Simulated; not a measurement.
# NaZn4As3, a composed functional: a self-consistent calculation at fixed positions

Program: an electronic-structure code (development build), plane waves with its own PAW datasets. The cell is strained, with displaced atoms. It was generated, and needn't be a real material.

## Input

Lengths are in Å, energies in eV and positions fractional. Keys for the starting density, mixing and convergence are left out.

```yaml
crystal:
  lattice:
    - [2.099357, 3.642792, -0.001873]
    - [-2.114328, 3.651436, -0.013102]
    - [0.034489, -2.454122, 11.134027]
  atoms:
    - { symbol: Na, position: [0.41577, 0.511253, 0.492311] }
    - { symbol: Zn, position: [0.053318, 0.013136, 0.264047] }
    - { symbol: Zn, position: [0.947717, 0.879163, 0.693925] }
    - { symbol: Zn, position: [0.31074, 0.365097, 0.925617] }
    - { symbol: Zn, position: [0.709893, 0.70921, 0.106243] }
    - { symbol: As, position: [0.14047, 0.306009, 0.685787] }
    - { symbol: As, position: [0.826863, 0.716994, 0.309031] }
    - { symbol: As, position: [0.000477, 0.965223, 0.989974] }
kpoints:
  mp_grid: { grid: [5, 5, 2], shift: [0.0, 0.5, 0.5] }
magnetization:
  spin_polarized: false
scf:
  occupations: { method: gaussian, width: 0.1457 }
  lower_state_search: "off"
hamiltonian:
  pseudopotentials: { kind: paw }
  xc: { exchange: { slater: 0.36, rpw86: 0.64 }, correlation: pbe }
basis:
  ecutwfc: 420
```

## Result

- Free energy: -29180.7883 eV per cell, -3647.5985 eV per atom (its zero depends on the PAW datasets)
- Energy extrapolated to zero smearing: -29180.7847 eV per cell
- Valence electrons: 102
- k-points at the start of the run: 25
- Spin: not polarised

Electrons near each atom are the smooth valence density's integral over a sphere (radii in Å: Na 1.40, Zn 1.40, As 1.40). The spheres may overlap, only waves up to 11 Å⁻¹ are summed, and the values aren't ionic charges.

| Atom | Electrons |
|---|---|
| Na 1 | 8.25 |
| Zn 2 | 11.52 |
| Zn 3 | 11.51 |
| Zn 4 | 11.32 |
| Zn 5 | 11.32 |
| As 6 | 14.31 |
| As 7 | 14.45 |
| As 8 | 14.18 |

Long-wave Fourier components of the smooth valence density, as its integral over the cell times exp(-iG·r), in electrons:

| h k l | d, Å | Re | Im |
|---|---|---|---|
| 0 0 1 | 11.129 | 9.27 | -2.29 |
| 0 0 2 | 5.564 | -7.68 | -4.99 |
| 0 0 3 | 3.710 | 33.2 | 7.28 |
| 0 1 0 | 3.631 | 5.12 | 11.0 |
| 1 1 -1 | 3.627 | 12.1 | 1.52 |
| 1 0 0 | 3.622 | 29.2 | -2.04 |
| 0 1 -1 | 3.575 | -11.7 | 5.40 |
| 1 1 0 | 3.560 | -3.65 | 13.0 |
| 1 0 -1 | 3.557 | -16.5 | -0.07 |
| 1 1 -2 | 3.347 | 26.1 | 1.54 |
| 1 0 1 | 3.341 | 23.7 | 3.90 |
| 0 1 1 | 3.340 | 30.5 | -3.63 |
| 0 1 -2 | 3.215 | -12.7 | -0.52 |
| 1 1 1 | 3.195 | -10.7 | 0.31 |

This state isn't known to be the ground state.
